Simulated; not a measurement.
# Mn2O2C2, revPBE0: a self-consistent calculation at fixed positions

Program: an electronic-structure code (development build), plane waves with its own PAW datasets. The cell is a known structure type with other elements put in, at an estimated volume. It was generated, and needn't be a real material.

## Input

Lengths are in Å, energies in eV and positions fractional. Keys for the starting density, mixing and convergence are left out.

```yaml
crystal:
  lattice:
    - [3.200596, 0.0, 0.0]
    - [0.0, 6.785263, 0.0]
    - [0.0, 0.0, 2.816524]
  atoms:
    - { symbol: Mn, position: [0.0, 0.097, 0.5], spin: 4.5 }
    - { symbol: Mn, position: [0.5, 0.903, 0.0], spin: 4.5 }
    - { symbol: O, position: [0.0, 0.917, 0.0] }
    - { symbol: O, position: [0.5, 0.083, 0.5] }
    - { symbol: C, position: [0.0, 0.305, 0.0] }
    - { symbol: C, position: [0.5, 0.695, 0.5] }
kpoints:
  mp_grid: { grid: [6, 3, 6], shift: [0, 0, 0] }
magnetization:
  spin_polarized: true
scf:
  occupations: { method: fermi_dirac }
hamiltonian:
  pseudopotentials: { kind: paw }
  xc: revpbe0
basis:
  ecutwfc: 420
```

## Result

- Free energy: -9424.2929 eV per cell, -1570.7155 eV per atom (its zero depends on the PAW datasets)
- Energy extrapolated to zero smearing: -9424.2919 eV per cell
- Valence electrons: 50
- k-points at the start of the run: 32
- Spin: collinear
- Total spin moment of the cell: about 2.0 μB

Electrons near each atom are the smooth valence density's integral over a sphere (radii in Å: Mn 1.40, O 0.95, C 1.06). The spheres may overlap, only waves up to 11 Å⁻¹ are summed, and the values aren't ionic charges. The spin moments are the program's own, from other spheres that don't overlap.

| Atom | Electrons | Spin moment, μB |
|---|---|---|
| Mn 1 | 18.12 | 2.15 |
| Mn 2 | 18.12 | 2.15 |
| O 3 | 6.36 | 0.13 |
| O 4 | 6.36 | 0.13 |
| C 5 | 3.40 | -1.16 |
| C 6 | 3.40 | -1.16 |

Long-wave Fourier components of the smooth valence density, as its integral over the cell times exp(-iG·r), in electrons:

| h k l | d, Å | Re | Im |
|---|---|---|---|
| 0 1 0 | 6.785 | 29.8 | 0.00 |
| 0 2 0 | 3.393 | 8.20 | 0.00 |
| 1 1 0 | 2.895 | 0.00 | -11.5 |
| 1 -1 0 | 2.895 | 0.00 | 11.5 |
| 0 1 1 | 2.601 | 0.00 | 11.3 |
| 0 1 -1 | 2.601 | 0.00 | 11.3 |
| 1 2 0 | 2.328 | 0.00 | -7.99 |
| 1 -2 0 | 2.328 | 0.00 | 7.99 |
| 0 3 0 | 2.262 | -1.83 | 0.00 |
| 0 2 1 | 2.167 | 0.00 | 22.6 |
| 0 2 -1 | 2.167 | 0.00 | 22.6 |
| 1 0 1 | 2.114 | -6.58 | 0.00 |
| 1 0 -1 | 2.114 | -6.58 | 0.00 |
| 1 1 1 | 2.019 | -7.58 | 0.00 |

This state isn't known to be the ground state.
